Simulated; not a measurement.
# UNaO4, a composed functional: a self-consistent calculation at fixed positions

Program: an electronic-structure code (development build), plane waves with its own PAW datasets. The cell matches entry 9001846 of the Crystallography Open Database, at 1.000 times its volume per atom.

## Input

Lengths are in Å, energies in eV and positions fractional. Keys for the starting density, mixing and convergence are left out.

```yaml
crystal:
  lattice:
    - [1.977, 1.14142, 5.88667]
    - [-1.977, 1.14142, 5.88667]
    - [0.0, -2.28284, 5.88667]
  atoms:
    - { symbol: U, position: [0.0, 0.0, 0.0], spin: 2.0 }
    - { symbol: Na, position: [0.5, 0.5, 0.5] }
    - { symbol: O, position: [0.1069, 0.1069, 0.1069] }
    - { symbol: O, position: [0.8931, 0.8931, 0.8931] }
    - { symbol: O, position: [0.3488, 0.3488, 0.3488] }
    - { symbol: O, position: [0.6512, 0.6512, 0.6512] }
kpoints:
  mp_grid: { grid: [5, 5, 5], shift: [0, 0, 0] }
magnetization:
  spin_polarized: true
scf:
  occupations: { method: fermi_dirac, width: 0.0219 }
hamiltonian:
  pseudopotentials: { kind: paw }
  xc: { preset: r2scan0, exx: 0.257 }
basis:
  ecutwfc: 500
```

## Result

- Free energy: -17858.7721 eV per cell, -2976.4620 eV per atom (its zero depends on the PAW datasets)
- Energy extrapolated to zero smearing: -17858.7718 eV per cell
- Valence electrons: 47
- k-points at the start of the run: 19
- Spin: collinear
- Total spin moment of the cell: about 1.0 μB

Electrons near each atom are the smooth valence density's integral over a sphere (radii in Å: U 1.40, Na 1.40, O 0.95). The spheres may overlap, only waves up to 11 Å⁻¹ are summed, and the values aren't ionic charges. The spin moments are the program's own, from other spheres that don't overlap.

| Atom | Electrons | Spin moment, μB |
|---|---|---|
| U 1 | 11.55 | -0.05 |
| Na 2 | 8.26 | 0.00 |
| O 3 | 5.79 | 0.04 |
| O 4 | 5.79 | 0.04 |
| O 5 | 5.67 | 0.52 |
| O 6 | 5.67 | 0.52 |

Long-wave Fourier components of the smooth valence density, as the integral over the cell of the density times exp(-iG·r), in electrons:

| h k l | d, Å | Re | Im |
|---|---|---|---|
| 1 1 1 | 5.887 | 8.22 | 0.00 |
| 0 0 1 | 3.362 | 1.30 | 0.00 |
| 0 1 0 | 3.362 | 1.30 | 0.00 |
| 1 0 0 | 3.362 | 1.30 | 0.00 |
| 1 1 0 | 3.193 | 11.8 | 0.00 |
| 0 1 1 | 3.193 | 11.8 | 0.00 |
| 1 0 1 | 3.193 | 11.8 | 0.00 |
| 2 2 2 | 2.943 | 13.3 | 0.00 |
| 1 1 2 | 2.706 | -3.37 | 0.00 |
| 1 2 1 | 2.706 | -3.37 | 0.00 |
| 2 1 1 | 2.706 | -3.37 | 0.00 |
| 1 2 2 | 2.458 | -10.4 | 0.00 |
| 2 2 1 | 2.458 | -10.4 | 0.00 |
| 2 1 2 | 2.458 | -10.4 | 0.00 |

This state isn't known to be the ground state. An open f shell has many self-consistent states, and a run often ends in a higher one.
